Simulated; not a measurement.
# Pt4Gd2, PBE: a self-consistent calculation at fixed positions

Program: an electronic-structure code (development build), plane waves with its own PAW datasets. The cell is a known structure type with other elements put in, then strained and with its atoms displaced. It was generated, and needn't be a real material.

## Input

Lengths are in Å, energies in eV and positions fractional. Keys for the starting density, mixing and convergence are left out.

```yaml
crystal:
  lattice:
    - [0.000271, 3.858298, 3.863233]
    - [3.862243, -0.004478, 3.867982]
    - [3.852527, 3.85333, 0.005238]
  atoms:
    - { symbol: Pt, position: [0.653357, 0.604328, 0.612309] }
    - { symbol: Pt, position: [0.087235, 0.611406, 0.668121] }
    - { symbol: Pt, position: [0.618976, 0.601614, 0.120898] }
    - { symbol: Pt, position: [0.646655, 0.108844, 0.601131] }
    - { symbol: Gd, position: [0.016142, 0.012408, 0.002009] }
    - { symbol: Gd, position: [0.263479, 0.277345, 0.212599] }
kpoints:
  mp_grid: { grid: [4, 4, 4], shift: [0.0, 0.0, 0.5] }
magnetization:
  spin_polarized: false
scf:
  occupations: { method: fermi_dirac }
  lower_state_search: "off"
hamiltonian:
  pseudopotentials: { kind: paw }
  xc: pbe
basis:
  ecutwfc: 420
```

## Result

- Free energy: -68748.2430 eV per cell, -11458.0405 eV per atom (its zero depends on the PAW datasets)
- Energy extrapolated to zero smearing: -68747.3885 eV per cell
- Valence electrons: 108
- k-points at the start of the run: 32
- Spin: not polarised

Electrons near each atom are the smooth valence density's integral over a sphere (radii in Å: Pt 1.40, Gd 1.40). The spheres may overlap, only waves up to 11 Å⁻¹ are summed, and the values aren't ionic charges.

| Atom | Electrons |
|---|---|
| Pt 1 | 17.10 |
| Pt 2 | 17.17 |
| Pt 3 | 17.14 |
| Pt 4 | 17.09 |
| Gd 5 | 15.92 |
| Gd 6 | 15.91 |

Long-wave Fourier components of the smooth valence density, as the integral over the cell of the density times exp(-iG·r), in electrons:

| h k l | d, Å | Re | Im |
|---|---|---|---|
| 0 1 0 | 4.464 | -11.2 | 2.71 |
| 1 1 1 | 4.457 | -2.58 | -12.2 |
| 1 0 0 | 4.457 | -2.53 | 10.2 |
| 0 0 1 | 4.449 | -2.05 | 6.73 |
| 1 1 0 | 3.863 | -1.70 | 0.51 |
| 1 0 1 | 3.858 | -1.42 | -3.33 |
| 0 1 1 | 3.857 | -5.24 | -2.05 |
| 1 2 1 | 2.733 | 18.3 | -3.39 |
| 1 -1 0 | 2.731 | 19.0 | -2.57 |
| 2 1 1 | 2.730 | 18.9 | -2.96 |
| 0 1 -1 | 2.730 | 17.8 | -1.24 |
| 1 0 -1 | 2.726 | 19.2 | -14.1 |
| 1 1 2 | 2.724 | 18.5 | -2.92 |
| 1 2 0 | 2.331 | 22.4 | 17.4 |

This state isn't known to be the ground state. Spin polarisation was switched off, and a magnetic state may lie much lower.
